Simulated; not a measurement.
# Ge2Mg2Na4O8, a composed functional: a self-consistent calculation at fixed positions

Program: an electronic-structure code (development build), plane waves with its own PAW datasets. The cell is a known structure type with other elements put in, at an estimated volume. It was generated, and needn't be a real material.

## Input

Lengths are in Å, energies in eV and positions fractional. Keys for the starting density, mixing and convergence are left out.

```yaml
crystal:
  lattice:
    - [7.123386, 0.0, 0.0]
    - [0.0, 5.558402, 0.0]
    - [0.006114, 0.0, 5.305471]
  atoms:
    - { symbol: Ge, position: [0.2471, 0.68457, 0.0045] }
    - { symbol: Ge, position: [0.7471, 0.31543, 0.5045] }
    - { symbol: Mg, position: [0.0, 0.18611, 0.0] }
    - { symbol: Mg, position: [0.5, 0.81389, 0.5] }
    - { symbol: Na, position: [0.2504, 0.3202, 0.4891] }
    - { symbol: Na, position: [0.7504, 0.6798, 0.9891] }
    - { symbol: Na, position: [0.9953, 0.8197, 0.4915] }
    - { symbol: Na, position: [0.4953, 0.1803, 0.9915] }
    - { symbol: O, position: [0.222, 0.3841, 0.9235] }
    - { symbol: O, position: [0.722, 0.6159, 0.4235] }
    - { symbol: O, position: [0.2741, 0.7067, 0.33] }
    - { symbol: O, position: [0.7741, 0.2933, 0.83] }
    - { symbol: O, position: [0.0473, 0.8465, 0.9205] }
    - { symbol: O, position: [0.5473, 0.1535, 0.4205] }
    - { symbol: O, position: [0.4515, 0.7933, 0.8629] }
    - { symbol: O, position: [0.9515, 0.2067, 0.3629] }
kpoints:
  mp_grid: { grid: [3, 3, 4], shift: [0.5, 0.5, 0.5] }
magnetization:
  spin_polarized: false
scf:
  occupations: { method: gaussian, width: 0.0339 }
  lower_state_search: "off"
hamiltonian:
  pseudopotentials: { kind: paw }
  xc: { exchange: r2scan, correlation: pbesol }
basis:
  ecutwfc: 500
```

## Result

- Free energy: -23009.7775 eV per cell, -1438.1111 eV per atom (its zero depends on the PAW datasets)
- Energy extrapolated to zero smearing: -23009.7775 eV per cell
- Valence electrons: 132
- k-points at the start of the run: 12
- Spin: not polarised

Electrons near each atom are the smooth valence density's integral over a sphere (radii in Å: Ge 1.40, Mg 1.40, Na 1.40, O 0.95). The spheres may overlap, only waves up to 11 Å⁻¹ are summed, and the values aren't ionic charges.

| Atom | Electrons |
|---|---|
| Ge 1 | 15.24 |
| Ge 2 | 15.24 |
| Mg 3 | 9.89 |
| Mg 4 | 9.89 |
| Na 5 | 8.41 |
| Na 6 | 8.41 |
| Na 7 | 8.49 |
| Na 8 | 8.49 |
| O 9 | 5.84 |
| O 10 | 5.84 |
| O 11 | 5.85 |
| O 12 | 5.85 |
| O 13 | 5.84 |
| O 14 | 5.84 |
| O 15 | 5.84 |
| O 16 | 5.84 |

Long-wave Fourier components of the smooth valence density, as its integral over the cell times exp(-iG·r), in electrons:

| h k l | d, Å | Re | Im |
|---|---|---|---|
| 0 1 0 | 5.558 | -4.94 | 0.00 |
| 1 1 0 | 4.382 | 15.4 | -5.16 |
| 1 -1 0 | 4.382 | -15.4 | 5.16 |
| 1 0 1 | 4.257 | 4.26 | -18.1 |
| 1 0 -1 | 4.253 | 8.46 | -15.3 |
| 0 1 1 | 3.838 | 0.67 | 8.12 |
| 0 1 -1 | 3.838 | -0.67 | 8.12 |
| 2 0 0 | 3.562 | -7.76 | -0.16 |
| 1 1 1 | 3.380 | 2.48 | 4.43 |
| 1 -1 1 | 3.380 | 2.48 | 4.43 |
| 1 1 -1 | 3.377 | 0.43 | 5.70 |
| 1 -1 -1 | 3.377 | 0.43 | 5.70 |
| 2 1 0 | 2.999 | 39.9 | 0.70 |
| 2 -1 0 | 2.999 | 39.9 | 0.70 |

This state isn't known to be the ground state.
